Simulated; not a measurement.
# Mg8Pd, r2SCAN: a self-consistent calculation at fixed positions

Program: an electronic-structure code (development build), plane waves with its own PAW datasets. The system is an isolated atom, molecule or cluster in a periodic box.

## Input

Lengths are in Å, energies in eV and positions fractional. Keys for the starting density, mixing and convergence are left out.

```yaml
crystal:
  lattice:
    - [15.226284, 0.0, 0.0]
    - [0.0, 14.585836, 0.0]
    - [0.0, 0.0, 15.226592]
  atoms:
    - { symbol: Mg, position: [0.431061768, 0.366822565, 0.589776144] }
    - { symbol: Pd, position: [0.496107294, 0.501624423, 0.502054614] }
    - { symbol: Mg, position: [0.529288535, 0.523774295, 0.668913023] }
    - { symbol: Mg, position: [0.331093665, 0.496963106, 0.470028083] }
    - { symbol: Mg, position: [0.430873735, 0.654368366, 0.552537232] }
    - { symbol: Mg, position: [0.571895093, 0.345631634, 0.448098884] }
    - { symbol: Mg, position: [0.668906335, 0.503930467, 0.530641158] }
    - { symbol: Mg, position: [0.471892629, 0.474807301, 0.331086977] }
    - { symbol: Mg, position: [0.568464818, 0.642361501, 0.412859961] }
kpoints:
  mp_grid: { grid: [1, 1, 1], shift: [0.0, 0.0, 0.0] }
magnetization:
  spin_polarized: false
scf:
  occupations: { method: fermi_dirac }
  lower_state_search: "off"
hamiltonian:
  pseudopotentials: { kind: paw }
  xc: r2scan
basis:
  ecutwfc: 500
```

## Result

- Free energy: -22388.3821 eV per cell, -2487.5980 eV per atom (its zero depends on the PAW datasets)
- Energy extrapolated to zero smearing: -22388.3603 eV per cell
- Valence electrons: 98
- k-points at the start of the run: 1
- Spin: not polarised

Electrons near each atom are the smooth valence density's integral over a sphere (radii in Å: Mg 1.40, Pd 1.40). The spheres may overlap, only waves up to 11 Å⁻¹ are summed, and the values aren't ionic charges.

| Atom | Electrons |
|---|---|
| Mg 1 | 8.83 |
| Pd 2 | 17.56 |
| Mg 3 | 8.83 |
| Mg 4 | 8.84 |
| Mg 5 | 8.85 |
| Mg 6 | 8.80 |
| Mg 7 | 8.80 |
| Mg 8 | 8.80 |
| Mg 9 | 8.79 |

Long-wave Fourier components of the smooth valence density, as its integral over the cell times exp(-iG·r), in electrons:

| h k l | d, Å | Re | Im |
|---|---|---|---|
| 0 0 1 | 15.227 | -81.6 | 0.44 |
| 1 0 0 | 15.226 | -81.9 | -0.22 |
| 0 1 0 | 14.586 | -80.2 | 0.51 |
| 1 0 1 | 10.767 | 67.6 | -0.17 |
| 1 0 -1 | 10.767 | 66.2 | 0.63 |
| 0 1 1 | 10.533 | 66.1 | -1.15 |
| 0 1 -1 | 10.533 | 66.2 | 0.06 |
| 1 1 0 | 10.533 | 66.1 | -0.05 |
| 1 -1 0 | 10.533 | 66.5 | 0.97 |
| 1 1 1 | 8.662 | -52.0 | 0.64 |
| 1 1 -1 | 8.662 | -56.1 | -0.43 |
| 1 -1 1 | 8.662 | -51.2 | -0.43 |
| 1 -1 -1 | 8.662 | -54.5 | -1.54 |
| 0 0 2 | 7.613 | 47.1 | -0.70 |

This state isn't known to be the ground state.
